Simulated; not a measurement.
# ClLu2, PBEsol: a self-consistent calculation at fixed positions

Program: an electronic-structure code (development build), plane waves with its own PAW datasets. The cell is a known structure type with other elements put in, then strained and with its atoms displaced. It was generated, and needn't be a real material.

## Input

Lengths are in Å, energies in eV and positions fractional. Keys for the starting density, mixing and convergence are left out.

```yaml
crystal:
  lattice:
    - [-0.030075, 3.593876, 3.616817]
    - [3.686796, -0.063833, 3.650575]
    - [3.671334, 3.612172, -0.048371]
  atoms:
    - { symbol: Cl, position: [0.000144, 0.007172, 0.990024] }
    - { symbol: Lu, position: [0.256459, 0.240274, 0.247377] }
    - { symbol: Lu, position: [0.747025, 0.742781, 0.756418] }
kpoints:
  mp_grid: { grid: [4, 4, 4], shift: [0.0, 0.5, 0.5] }
magnetization:
  spin_polarized: false
scf:
  occupations: { method: fermi_dirac }
  lower_state_search: "off"
hamiltonian:
  pseudopotentials: { kind: paw }
  xc: pbesol
basis:
  ecutwfc: 420
```

## Result

- Free energy: -30283.5658 eV per cell, -10094.5219 eV per atom (its zero depends on the PAW datasets)
- Energy extrapolated to zero smearing: -30283.5003 eV per cell
- Valence electrons: 57
- k-points at the start of the run: 32
- Spin: not polarised

Electrons near each atom are the smooth valence density's integral over a sphere (radii in Å: Cl 1.28, Lu 1.40). The spheres may overlap, only waves up to 11 Å⁻¹ are summed, and the values aren't ionic charges.

| Atom | Electrons |
|---|---|
| Cl 1 | 6.16 |
| Lu 2 | 22.68 |
| Lu 3 | 22.68 |

Long-wave Fourier components of the smooth valence density, as its integral over the cell times exp(-iG·r), in electrons:

| h k l | d, Å | Re | Im |
|---|---|---|---|
| 0 1 0 | 4.272 | 5.13 | -0.20 |
| 0 0 1 | 4.248 | 5.93 | 0.28 |
| 1 0 0 | 4.219 | 3.57 | 0.01 |
| 1 1 1 | 4.173 | 4.46 | 0.07 |
| 0 1 1 | 3.694 | -33.4 | -1.49 |
| 1 1 0 | 3.657 | -33.3 | -1.80 |
| 1 0 1 | 3.634 | -33.2 | 1.13 |
| 0 1 -1 | 2.607 | 34.0 | 1.74 |
| 1 -1 0 | 2.607 | 34.1 | -1.89 |
| 1 0 -1 | 2.604 | 34.1 | -0.15 |
| 1 2 1 | 2.594 | 33.9 | 2.53 |
| 1 1 2 | 2.575 | 33.8 | 0.79 |
| 2 1 1 | 2.549 | 33.5 | 0.64 |
| 0 2 1 | 2.232 | 0.69 | -0.17 |

This state isn't known to be the ground state.
